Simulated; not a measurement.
# Co6W2, PBE: a self-consistent calculation at fixed positions

Program: an electronic-structure code (development build), plane waves with its own PAW datasets. The cell matches entry 1524836 of the Crystallography Open Database, at 0.999 times its volume per atom.

## Input

Lengths are in Å, energies in eV and positions fractional. Keys for the starting density, mixing and convergence are left out.

```yaml
crystal:
  lattice:
    - [2.559229, 4.432715, 0.0]
    - [-2.559229, 4.432715, 0.0]
    - [0.0, 0.0, 4.11876]
  atoms:
    - { symbol: Co, position: [0.833, 0.833, 0.25] }
    - { symbol: Co, position: [0.167, 0.666, 0.75] }
    - { symbol: Co, position: [0.334, 0.833, 0.25] }
    - { symbol: Co, position: [0.167, 0.167, 0.75] }
    - { symbol: Co, position: [0.833, 0.334, 0.25] }
    - { symbol: Co, position: [0.666, 0.167, 0.75] }
    - { symbol: W, position: [0.3333, 0.3334, 0.25] }
    - { symbol: W, position: [0.6666, 0.6667, 0.75] }
kpoints:
  mp_grid: { grid: [4, 4, 5], shift: [0.0, 0.0, 0.5] }
magnetization:
  spin_polarized: false
scf:
  occupations: { method: fermi_dirac }
  lower_state_search: "off"
hamiltonian:
  pseudopotentials: { kind: paw }
  xc: pbe
basis:
  ecutwfc: 420
```

## Result

- Free energy: -51527.2694 eV per cell, -6440.9087 eV per atom (its zero depends on the PAW datasets)
- Energy extrapolated to zero smearing: -51527.1336 eV per cell
- Valence electrons: 130
- k-points at the start of the run: 21
- Spin: not polarised

Electrons near each atom are the smooth valence density's integral over a sphere (radii in Å: Co 1.39, W 1.40). The spheres may overlap, only waves up to 11 Å⁻¹ are summed, and the values aren't ionic charges.

| Atom | Electrons |
|---|---|
| Co 1 | 17.25 |
| Co 2 | 17.25 |
| Co 3 | 17.25 |
| Co 4 | 17.25 |
| Co 5 | 17.25 |
| Co 6 | 17.25 |
| W 7 | 12.75 |
| W 8 | 12.75 |

Long-wave Fourier components of the smooth valence density, as its integral over the cell times exp(-iG·r), in electrons:

| h k l | d, Å | Re | Im |
|---|---|---|---|
| 1 1 0 | 4.433 | 4.26 | 0.00 |
| 0 1 0 | 4.433 | 4.26 | 0.00 |
| 1 0 0 | 4.433 | 4.26 | 0.00 |
| 1 1 1 | 3.017 | -9.32 | 0.00 |
| 1 1 -1 | 3.017 | 9.32 | 0.00 |
| 0 1 1 | 3.017 | 9.32 | 0.00 |
| 0 1 -1 | 3.017 | -9.32 | 0.00 |
| 1 0 1 | 3.017 | 9.32 | 0.00 |
| 1 0 -1 | 3.017 | -9.32 | 0.00 |
| 1 2 0 | 2.559 | -11.1 | 0.00 |
| 2 1 0 | 2.559 | -11.1 | 0.00 |
| 1 -1 0 | 2.559 | -11.1 | 0.01 |
| 2 2 0 | 2.216 | -35.8 | 0.00 |
| 0 2 0 | 2.216 | -35.8 | 0.00 |

This state isn't known to be the ground state.
